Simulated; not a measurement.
# S2Au4, PBE: a self-consistent calculation at fixed positions

Program: an electronic-structure code (development build), plane waves with its own PAW datasets. The cell is a known structure type with other elements put in, then strained and with its atoms displaced. It was generated, and needn't be a real material.

## Input

Lengths are in Å, energies in eV and positions fractional. Keys for the starting density, mixing and convergence are left out.

```yaml
crystal:
  lattice:
    - [-0.014547, 3.812912, 3.708786]
    - [3.669819, 0.060344, 3.633894]
    - [3.615753, 3.683955, 0.11441]
  atoms:
    - { symbol: S, position: [0.065224, 0.045382, 0.935043] }
    - { symbol: S, position: [0.228606, 0.251439, 0.215716] }
    - { symbol: Au, position: [0.534383, 0.67991, 0.648993] }
    - { symbol: Au, position: [0.078501, 0.606761, 0.688936] }
    - { symbol: Au, position: [0.595204, 0.557795, 0.183689] }
    - { symbol: Au, position: [0.635292, 0.07965, 0.587313] }
kpoints:
  mp_grid: { grid: [4, 4, 5], shift: [0.5, 0.0, 0.0] }
magnetization:
  spin_polarized: false
scf:
  occupations: { method: fermi_dirac, width: 0.012 }
  lower_state_search: "off"
hamiltonian:
  pseudopotentials: { kind: paw }
  xc: pbe
basis:
  ecutwfc: 420
```

## Result

- Free energy: -54393.0369 eV per cell, -9065.5062 eV per atom (its zero depends on the PAW datasets)
- Energy extrapolated to zero smearing: -54393.0357 eV per cell
- Valence electrons: 88
- k-points at the start of the run: 40
- Spin: not polarised

Electrons near each atom are the smooth valence density's integral over a sphere (radii in Å: S 1.32, Au 1.40). The spheres may overlap, only waves up to 11 Å⁻¹ are summed, and the values aren't ionic charges.

| Atom | Electrons |
|---|---|
| S 1 | 5.19 |
| S 2 | 5.07 |
| Au 3 | 18.41 |
| Au 4 | 18.26 |
| Au 5 | 18.39 |
| Au 6 | 18.65 |

Long-wave Fourier components of the smooth valence density, as the integral over the cell of the density times exp(-iG·r), in electrons:

| h k l | d, Å | Re | Im |
|---|---|---|---|
| 1 0 0 | 4.308 | -19.3 | 10.2 |
| 1 1 1 | 4.287 | -10.7 | -23.3 |
| 0 1 0 | 4.194 | -14.8 | 15.5 |
| 0 0 1 | 4.112 | -16.2 | 17.1 |
| 1 0 1 | 3.714 | 12.0 | -0.09 |
| 0 1 1 | 3.649 | -17.7 | 0.12 |
| 1 1 0 | 3.610 | 1.67 | -1.19 |
| 2 1 1 | 2.659 | 4.11 | -1.32 |
| 1 -1 0 | 2.628 | 0.29 | 7.49 |
| 1 2 1 | 2.582 | 4.14 | 2.87 |
| 1 1 2 | 2.579 | 0.42 | 5.89 |
| 1 0 -1 | 2.552 | 3.92 | -9.48 |
| 0 1 -1 | 2.524 | 4.53 | -6.05 |
| 2 0 1 | 2.273 | 2.99 | 16.7 |

This state isn't known to be the ground state.
